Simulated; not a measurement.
# Ho2As2, LDA: a self-consistent calculation at fixed positions

Program: an electronic-structure code (development build), plane waves with its own PAW datasets. The cell is strained, with displaced atoms. It was generated, and needn't be a real material.

## Input

Lengths are in Å, energies in eV and positions fractional. Keys for the starting density, mixing and convergence are left out.

```yaml
crystal:
  lattice:
    - [-2.880036, -0.071603, 2.907981]
    - [2.865114, 0.054141, 2.893058]
    - [0.125744, 5.645726, -0.017461]
  atoms:
    - { symbol: Ho, position: [0.97811, 0.061016, 0.987609] }
    - { symbol: Ho, position: [0.60284, 0.522559, 0.46121] }
    - { symbol: As, position: [0.059734, 0.054261, 0.495767] }
    - { symbol: As, position: [0.518491, 0.626613, 0.026335] }
kpoints:
  mp_grid: { grid: [5, 5, 3], shift: [0.5, 0.0, 0.5] }
magnetization:
  spin_polarized: false
scf:
  occupations: { method: fermi_dirac }
  lower_state_search: "off"
hamiltonian:
  pseudopotentials: { kind: paw }
  xc: lda
basis:
  ecutwfc: 420
```

## Result

- Free energy: -31747.2077 eV per cell, -7936.8019 eV per atom (its zero depends on the PAW datasets)
- Energy extrapolated to zero smearing: -31746.5672 eV per cell
- Valence electrons: 72
- k-points at the start of the run: 38
- Spin: not polarised

Electrons near each atom are the smooth valence density's integral over a sphere (radii in Å: Ho 1.40, As 1.40). The spheres may overlap, only waves up to 11 Å⁻¹ are summed, and the values aren't ionic charges.

| Atom | Electrons |
|---|---|
| Ho 1 | 19.04 |
| Ho 2 | 19.10 |
| As 3 | 14.22 |
| As 4 | 14.31 |

Long-wave Fourier components of the smooth valence density, as its integral over the cell times exp(-iG·r), in electrons:

| h k l | d, Å | Re | Im |
|---|---|---|---|
| 0 0 1 | 5.641 | 0.29 | -5.54 |
| 1 0 0 | 4.091 | 2.36 | 8.96 |
| 0 1 0 | 4.070 | 1.90 | 0.82 |
| 1 0 -1 | 3.369 | 2.83 | -6.78 |
| 0 1 1 | 3.344 | 11.8 | 9.42 |
| 0 1 -1 | 3.259 | 7.51 | -1.63 |
| 1 0 1 | 3.257 | 6.88 | 4.10 |
| 1 1 0 | 2.901 | 35.6 | -26.9 |
| 1 -1 0 | 2.870 | 40.3 | 6.07 |
| 0 0 2 | 2.821 | 43.1 | 5.41 |
| 1 -1 -1 | 2.605 | -0.93 | 20.9 |
| 1 1 -1 | 2.586 | 5.25 | 6.54 |
| 1 1 1 | 2.573 | -1.16 | 1.99 |
| 1 -1 1 | 2.514 | -2.77 | 14.1 |

This state isn't known to be the ground state.
